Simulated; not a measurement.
# LaGe3, PBE: a self-consistent calculation at fixed positions

Program: an electronic-structure code (development build), plane waves with its own PAW datasets. The cell is a known structure type with other elements put in, then strained and with its atoms displaced. It was generated, and needn't be a real material.

## Input

Lengths are in Å, energies in eV and positions fractional. Keys for the starting density, mixing and convergence are left out.

```yaml
crystal:
  lattice:
    - [4.449449, 0.027725, -0.010464]
    - [0.027725, 4.481406, 0.081212]
    - [-0.010464, 0.081212, 4.592352]
  atoms:
    - { symbol: La, position: [0.036911, 0.023778, 0.010059] }
    - { symbol: Ge, position: [0.973722, 0.520158, 0.534776] }
    - { symbol: Ge, position: [0.479686, 0.986006, 0.470905] }
    - { symbol: Ge, position: [0.489453, 0.469004, 0.006857] }
kpoints:
  mp_grid: { grid: [4, 4, 4], shift: [0.0, 0.5, 0.5] }
magnetization:
  spin_polarized: false
scf:
  occupations: { method: fermi_dirac, width: 0.1472 }
  lower_state_search: "off"
hamiltonian:
  pseudopotentials: { kind: paw }
  xc: pbe
basis:
  ecutwfc: 420
```

## Result

- Free energy: -19136.4388 eV per cell, -4784.1097 eV per atom (its zero depends on the PAW datasets)
- Energy extrapolated to zero smearing: -19136.3591 eV per cell
- Valence electrons: 53
- k-points at the start of the run: 32
- Spin: not polarised

Electrons near each atom are the smooth valence density's integral over a sphere (radii in Å: La 1.40, Ge 1.40). The spheres may overlap, only waves up to 11 Å⁻¹ are summed, and the values aren't ionic charges.

| Atom | Electrons |
|---|---|
| La 1 | 8.34 |
| Ge 2 | 12.71 |
| Ge 3 | 12.75 |
| Ge 4 | 12.77 |

Long-wave Fourier components of the smooth valence density, as its integral over the cell times exp(-iG·r), in electrons:

| h k l | d, Å | Re | Im |
|---|---|---|---|
| 0 0 1 | 4.590 | -4.34 | -0.54 |
| 0 1 0 | 4.479 | -4.66 | -0.78 |
| 1 0 0 | 4.449 | -5.10 | -1.89 |
| 0 1 1 | 3.265 | -5.75 | -8.64 |
| 1 0 -1 | 3.203 | -4.86 | -6.15 |
| 1 0 1 | 3.187 | -6.27 | 2.06 |
| 1 1 0 | 3.176 | -6.04 | -1.59 |
| 0 1 -1 | 3.150 | -5.38 | -0.86 |
| 1 -1 0 | 3.137 | -5.29 | -4.87 |
| 1 1 1 | 2.639 | 28.4 | 2.45 |
| 1 -1 -1 | 2.625 | 28.4 | 2.25 |
| 1 1 -1 | 2.586 | 28.4 | 4.22 |
| 1 -1 1 | 2.556 | 28.6 | 0.65 |
| 0 0 2 | 2.295 | 25.1 | -1.50 |

This state isn't known to be the ground state.
